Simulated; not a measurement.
# LiBC4N4Si, PBE: a self-consistent calculation at fixed positions

Program: an electronic-structure code (development build), plane waves with its own PAW datasets. The cell is a crystal's, with a point defect. It was generated, and needn't be a real material.

## Input

Lengths are in Å, energies in eV and positions fractional. Keys for the starting density, mixing and convergence are left out.

```yaml
crystal:
  lattice:
    - [5.914908, -0.000617, 0.009117]
    - [-0.000617, 5.905081, -0.009396]
    - [0.009117, -0.009396, 5.903953]
  atoms:
    - { symbol: Li, position: [0.49519, 0.496718, 0.498624] }
    - { symbol: B, position: [0.994032, 0.995393, 6.2e-05] }
    - { symbol: C, position: [0.83098, 0.169106, 0.172842] }
    - { symbol: C, position: [0.159541, 0.172393, 0.832122] }
    - { symbol: C, position: [0.156959, 0.835346, 0.169803] }
    - { symbol: C, position: [0.831041, 0.828486, 0.831161] }
    - { symbol: "N", position: [0.717797, 0.290298, 0.288121] }
    - { symbol: "N", position: [0.281704, 0.292089, 0.715639] }
    - { symbol: "N", position: [0.295991, 0.71086, 0.288127] }
    - { symbol: "N", position: [0.7069, 0.714707, 0.709129] }
    - { symbol: Si, position: [0.978763, 0.003851, 0.498207] }
kpoints:
  mp_grid: { grid: [3, 3, 3], shift: [0.5, 0.0, 0.0] }
magnetization:
  spin_polarized: false
scf:
  occupations: { method: fermi_dirac }
hamiltonian:
  pseudopotentials: { kind: paw }
  xc: pbe
total_charge: -2
basis:
  ecutwfc: 420
```

## Result

- Free energy: -3524.5242 eV per cell, -320.4113 eV per atom (its zero depends on the PAW datasets)
- Energy extrapolated to zero smearing: -3524.4163 eV per cell
- Valence electrons: 48
- k-points at the start of the run: 14
- Spin: not polarised

Electrons near each atom are the smooth valence density's integral over a sphere (radii in Å: Li 1.40, B 1.15, C 1.06, N 1.02, Si 1.40). The spheres may overlap, only waves up to 11 Å⁻¹ are summed, and the values aren't ionic charges.

| Atom | Electrons |
|---|---|
| Li 1 | 2.88 |
| B 2 | 3.27 |
| C 3 | 4.63 |
| C 4 | 4.49 |
| C 5 | 4.26 |
| C 6 | 4.51 |
| N 7 | 5.29 |
| N 8 | 5.22 |
| N 9 | 5.04 |
| N 10 | 5.20 |
| Si 11 | 3.05 |

Long-wave Fourier components of the smooth valence density, as its integral over the cell times exp(-iG·r), in electrons:

| h k l | d, Å | Re | Im |
|---|---|---|---|
| 1 0 0 | 5.915 | 5.44 | 0.63 |
| 0 1 0 | 5.905 | 4.91 | 0.02 |
| 0 0 1 | 5.904 | -0.66 | -0.16 |
| 1 0 1 | 4.185 | 6.20 | -0.25 |
| 0 1 -1 | 4.182 | 5.78 | 0.11 |
| 1 -1 0 | 4.179 | 10.3 | 1.19 |
| 1 1 0 | 4.179 | 10.1 | 0.02 |
| 1 0 -1 | 4.172 | 5.77 | -0.28 |
| 0 1 1 | 4.168 | 5.84 | -0.14 |
| 1 -1 1 | 3.418 | -1.04 | 19.7 |
| 1 1 -1 | 3.411 | -0.78 | 20.4 |
| 1 1 1 | 3.411 | -0.96 | -20.3 |
| 1 -1 -1 | 3.404 | -0.20 | -20.4 |
| 2 0 0 | 2.957 | -11.7 | 0.32 |

This state isn't known to be the ground state.
